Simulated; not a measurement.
# Cu6Nb2S8, r2SCAN: a self-consistent calculation at fixed positions

Program: an electronic-structure code (development build), plane waves with its own PAW datasets. The cell is a slab in vacuum. It was generated, and needn't be a real material.

## Input

Lengths are in Å, energies in eV and positions fractional. Keys for the starting density, mixing and convergence are left out.

```yaml
crystal:
  lattice:
    - [5.406586, 0.0, 0.0]
    - [0.224598, 5.43666, 0.0]
    - [0.0, 0.0, 18.391105]
  atoms:
    - { symbol: Cu, position: [0.484171, 0.009916, 0.260293] }
    - { symbol: Cu, position: [0.462955, 0.049256, 0.565282] }
    - { symbol: Cu, position: [0.997047, 0.508571, 0.262964] }
    - { symbol: Cu, position: [0.94084, 0.514771, 0.562057] }
    - { symbol: Cu, position: [0.984895, 0.001066, 0.116245] }
    - { symbol: Cu, position: [0.974342, 0.02174, 0.41472] }
    - { symbol: Nb, position: [0.992266, 0.011813, 0.259279] }
    - { symbol: Nb, position: [0.977732, 0.032581, 0.567082] }
    - { symbol: S, position: [0.248355, 0.250062, 0.040287] }
    - { symbol: S, position: [0.220845, 0.273606, 0.337205] }
    - { symbol: S, position: [0.236125, 0.77344, 0.189259] }
    - { symbol: S, position: [0.203681, 0.799671, 0.494074] }
    - { symbol: S, position: [0.739596, 0.764193, 0.037854] }
    - { symbol: S, position: [0.742908, 0.808858, 0.338301] }
    - { symbol: S, position: [0.724271, 0.243614, 0.192585] }
    - { symbol: S, position: [0.738573, 0.288721, 0.483253] }
kpoints:
  mp_grid: { grid: [4, 4, 1], shift: [0.0, 0.5, 0.0] }
magnetization:
  spin_polarized: false
scf:
  occupations: { method: fermi_dirac }
  lower_state_search: "off"
hamiltonian:
  pseudopotentials: { kind: paw }
  xc: r2scan
basis:
  ecutwfc: 500
```

## Result

- Free energy: -56159.5307 eV per cell, -3509.9707 eV per atom (its zero depends on the PAW datasets)
- Energy extrapolated to zero smearing: -56159.3456 eV per cell
- Valence electrons: 188
- k-points at the start of the run: 8
- Spin: not polarised

Electrons near each atom are the smooth valence density's integral over a sphere (radii in Å: Cu 1.40, Nb 1.40, S 1.32). The spheres may overlap, only waves up to 11 Å⁻¹ are summed, and the values aren't ionic charges.

| Atom | Electrons |
|---|---|
| Cu 1 | 18.94 |
| Cu 2 | 18.37 |
| Cu 3 | 18.74 |
| Cu 4 | 18.50 |
| Cu 5 | 18.67 |
| Cu 6 | 18.90 |
| Nb 7 | 11.93 |
| Nb 8 | 11.46 |
| S 9 | 4.84 |
| S 10 | 5.46 |
| S 11 | 5.57 |
| S 12 | 5.56 |
| S 13 | 4.86 |
| S 14 | 5.55 |
| S 15 | 5.53 |
| S 16 | 5.42 |

Long-wave Fourier components of the smooth valence density, as its integral over the cell times exp(-iG·r), in electrons:

| h k l | d, Å | Re | Im |
|---|---|---|---|
| 0 0 1 | 18.391 | -54.0 | -77.2 |
| 0 0 2 | 9.196 | 3.84 | -31.7 |
| 0 0 3 | 6.130 | -17.4 | 51.2 |
| 0 1 0 | 5.437 | 56.5 | -9.59 |
| 1 0 0 | 5.402 | 54.9 | 7.41 |
| 0 1 1 | 5.214 | -11.0 | -20.4 |
| 0 1 -1 | 5.214 | -9.88 | 35.3 |
| 1 0 1 | 5.183 | -12.4 | -31.7 |
| 1 0 -1 | 5.183 | -13.5 | 22.1 |
| 0 1 2 | 4.680 | 3.85 | -12.0 |
| 0 1 -2 | 4.680 | 6.60 | 4.76 |
| 1 0 2 | 4.658 | 8.10 | -0.46 |
| 1 0 -2 | 4.658 | 6.52 | 10.5 |
| 0 0 4 | 4.598 | 22.3 | -47.6 |

This state isn't known to be the ground state.
